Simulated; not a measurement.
# SmH2, a composed functional: a self-consistent calculation at fixed positions

Program: an electronic-structure code (development build), plane waves with its own PAW datasets. The cell is strained, with displaced atoms. It was generated, and needn't be a real material.

## Input

Lengths are in Å, energies in eV and positions fractional. Keys for the starting density, mixing and convergence are left out.

```yaml
crystal:
  lattice:
    - [-0.085419, 2.557211, 2.664521]
    - [2.547914, -0.084409, 2.663511]
    - [2.602582, 2.61087, -0.139077]
  atoms:
    - { symbol: Sm, position: [0.932506, 0.995079, 0.020811] }
    - { symbol: H, position: [0.203424, 0.259592, 0.25791] }
    - { symbol: H, position: [0.782183, 0.733845, 0.708359] }
kpoints:
  mp_grid: { grid: [6, 6, 6], shift: [0.5, 0.0, 0.0] }
magnetization:
  spin_polarized: false
scf:
  occupations: { method: fermi_dirac }
  lower_state_search: "off"
hamiltonian:
  pseudopotentials: { kind: paw }
  xc: { exchange: { pbe: 0.26, rpbe: 0.74 }, correlation: lyp }
basis:
  ecutwfc: 420
```

## Result

- Free energy: -8274.0539 eV per cell, -2758.0180 eV per atom (its zero depends on the PAW datasets)
- Energy extrapolated to zero smearing: -8273.7930 eV per cell
- Valence electrons: 18
- k-points at the start of the run: 108
- Spin: not polarised

Electrons near each atom are the smooth valence density's integral over a sphere (radii in Å: Sm 1.40, H 0.66). The spheres may overlap, only waves up to 11 Å⁻¹ are summed, and the values aren't ionic charges.

| Atom | Electrons |
|---|---|
| Sm 1 | 13.74 |
| H 2 | 0.72 |
| H 3 | 0.73 |

Long-wave Fourier components of the smooth valence density, as the integral over the cell of the density times exp(-iG·r), in electrons:

| h k l | d, Å | Re | Im |
|---|---|---|---|
| 0 0 1 | 3.160 | 8.79 | -1.20 |
| 1 0 0 | 3.080 | 8.53 | 3.68 |
| 0 1 0 | 3.078 | 8.77 | 0.27 |
| 1 1 1 | 2.951 | 8.08 | 2.71 |
| 1 1 0 | 2.728 | 5.59 | 3.39 |
| 1 0 1 | 2.623 | 5.79 | 1.97 |
| 0 1 1 | 2.615 | 6.08 | -0.94 |
| 0 1 -1 | 1.942 | 5.79 | 0.69 |
| 1 0 -1 | 1.940 | 5.04 | 2.50 |
| 1 -1 0 | 1.865 | 5.02 | 1.75 |
| 2 1 1 | 1.844 | 4.07 | 3.18 |
| 1 2 1 | 1.840 | 4.99 | 1.69 |
| 1 1 2 | 1.839 | 5.14 | 1.09 |
| 1 1 -1 | 1.680 | 3.19 | 1.96 |

A later search on this cell and these settings reached a state 5.3 meV per atom lower, so the state above isn't the ground state. Spin polarisation was switched off, and a magnetic state may lie much lower.
